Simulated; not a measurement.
# Ru4S8, BLYP: a self-consistent calculation at fixed positions

Program: an electronic-structure code (development build), plane waves with its own PAW datasets. The cell is a crystal's, with a point defect. It was generated, and needn't be a real material.

## Input

Lengths are in Å, energies in eV and positions fractional. Keys for the starting density, mixing and convergence are left out.

```yaml
crystal:
  lattice:
    - [5.683118, 0.076135, 0.096846]
    - [0.076135, 5.554298, -0.084113]
    - [0.096846, -0.084113, 5.474739]
  atoms:
    - { symbol: Ru, position: [0.98993, 0.985386, 0.981524] }
    - { symbol: Ru, position: [0.497373, 0.989328, 0.497263] }
    - { symbol: S, position: [0.498601, 0.503082, 0.99447] }
    - { symbol: Ru, position: [0.980056, 0.503591, 0.49955] }
    - { symbol: S, position: [0.386488, 0.388042, 0.385896] }
    - { symbol: S, position: [0.108858, 0.62545, 0.89752] }
    - { symbol: S, position: [0.876342, 0.122728, 0.592168] }
    - { symbol: S, position: [0.588824, 0.890012, 0.091752] }
    - { symbol: S, position: [0.620786, 0.601308, 0.587726] }
    - { symbol: S, position: [0.879854, 0.402166, 0.121497] }
    - { symbol: S, position: [0.104733, 0.880702, 0.385652] }
    - { symbol: Ru, position: [0.390331, 0.11785, 0.891366] }
kpoints:
  mp_grid: { grid: [3, 3, 4], shift: [0.0, 0.5, 0.0] }
magnetization:
  spin_polarized: false
scf:
  occupations: { method: fermi_dirac }
  lower_state_search: "off"
hamiltonian:
  pseudopotentials: { kind: paw }
  xc: blyp
basis:
  ecutwfc: 420
```

## Result

- Free energy: -30818.4029 eV per cell, -2568.2002 eV per atom (its zero depends on the PAW datasets)
- Energy extrapolated to zero smearing: -30818.3099 eV per cell
- Valence electrons: 112
- k-points at the start of the run: 19
- Spin: not polarised

Electrons near each atom are the smooth valence density's integral over a sphere (radii in Å: Ru 1.40, S 1.32). The spheres may overlap, only waves up to 11 Å⁻¹ are summed, and the values aren't ionic charges.

| Atom | Electrons |
|---|---|
| Ru 1 | 15.66 |
| Ru 2 | 15.68 |
| S 3 | 5.67 |
| Ru 4 | 15.88 |
| S 5 | 5.64 |
| S 6 | 5.80 |
| S 7 | 5.77 |
| S 8 | 6.02 |
| S 9 | 5.87 |
| S 10 | 5.67 |
| S 11 | 5.70 |
| Ru 12 | 15.81 |

Long-wave Fourier components of the smooth valence density, as its integral over the cell times exp(-iG·r), in electrons:

| h k l | d, Å | Re | Im |
|---|---|---|---|
| 1 0 0 | 5.679 | 1.51 | -3.06 |
| 0 1 0 | 5.551 | 15.1 | -3.33 |
| 0 0 1 | 5.470 | -2.31 | 5.95 |
| 1 1 0 | 4.026 | -16.4 | 0.15 |
| 1 0 1 | 4.011 | 5.74 | -8.51 |
| 0 1 -1 | 3.958 | 9.96 | -8.93 |
| 1 -1 0 | 3.915 | -10.2 | -10.8 |
| 1 0 -1 | 3.872 | -0.46 | -2.76 |
| 0 1 1 | 3.837 | 16.7 | 2.05 |
| 1 -1 1 | 3.256 | 27.1 | -4.76 |
| 1 1 1 | 3.246 | 16.3 | 0.40 |
| 1 1 -1 | 3.239 | 18.1 | 7.42 |
| 1 -1 -1 | 3.116 | 17.3 | -5.89 |
| 2 0 0 | 2.839 | 34.2 | 10.8 |

This state isn't known to be the ground state.
